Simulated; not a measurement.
# Cs2H2P2F2, PBE: a self-consistent calculation at fixed positions

Program: an electronic-structure code (development build), plane waves with its own PAW datasets. The cell is a known structure type with other elements put in, at an estimated volume. It was generated, and needn't be a real material.

## Input

Lengths are in Å, energies in eV and positions fractional. Keys for the starting density, mixing and convergence are left out.

```yaml
crystal:
  lattice:
    - [4.259315, 0.0, 0.0]
    - [0.0, 4.259315, 0.0]
    - [0.0, 0.0, 9.686029]
  atoms:
    - { symbol: Cs, position: [0.25, 0.25, 0.33343] }
    - { symbol: Cs, position: [0.75, 0.75, 0.66657] }
    - { symbol: H, position: [0.25, 0.75, 0.0] }
    - { symbol: H, position: [0.75, 0.25, 0.0] }
    - { symbol: P, position: [0.75, 0.75, 0.1444] }
    - { symbol: P, position: [0.25, 0.25, 0.8556] }
    - { symbol: F, position: [0.25, 0.75, 0.5] }
    - { symbol: F, position: [0.75, 0.25, 0.5] }
kpoints:
  mp_grid: { grid: [4, 4, 2], shift: [0.0, 0.0, 0.5] }
magnetization:
  spin_polarized: false
scf:
  occupations: { method: fermi_dirac, width: 0.0106 }
  lower_state_search: "off"
hamiltonian:
  pseudopotentials: { kind: paw }
  xc: pbe
basis:
  ecutwfc: 420
```

## Result

- Free energy: -14495.7149 eV per cell, -1811.9644 eV per atom (its zero depends on the PAW datasets)
- Energy extrapolated to zero smearing: -14495.7118 eV per cell
- Valence electrons: 44
- k-points at the start of the run: 6
- Spin: not polarised

Electrons near each atom are the smooth valence density's integral over a sphere (radii in Å: Cs 1.40, H 0.66, P 1.39, F 0.96). The spheres may overlap, only waves up to 11 Å⁻¹ are summed, and the values aren't ionic charges.

| Atom | Electrons |
|---|---|
| Cs 1 | 6.72 |
| Cs 2 | 6.72 |
| H 3 | 0.43 |
| H 4 | 0.43 |
| P 5 | 3.73 |
| P 6 | 3.73 |
| F 7 | 6.67 |
| F 8 | 6.67 |

Long-wave Fourier components of the smooth valence density, as its integral over the cell times exp(-iG·r), in electrons:

| h k l | d, Å | Re | Im |
|---|---|---|---|
| 0 0 1 | 9.686 | -14.4 | 0.00 |
| 0 0 2 | 4.843 | 7.55 | 0.00 |
| 0 1 1 | 3.899 | -3.95 | 0.00 |
| 0 1 -1 | 3.899 | 3.95 | 0.00 |
| 1 0 1 | 3.899 | -3.95 | 0.00 |
| 1 0 -1 | 3.899 | 3.95 | 0.00 |
| 0 0 3 | 3.229 | -6.88 | 0.00 |
| 0 1 2 | 3.198 | 9.42 | 0.00 |
| 0 1 -2 | 3.198 | -9.42 | 0.00 |
| 1 0 2 | 3.198 | 9.42 | 0.00 |
| 1 0 -2 | 3.198 | -9.42 | 0.00 |
| 1 1 0 | 3.012 | 3.02 | 0.00 |
| 1 -1 0 | 3.012 | -3.02 | 0.00 |
| 1 1 1 | 2.876 | -8.81 | 0.00 |

This state isn't known to be the ground state.
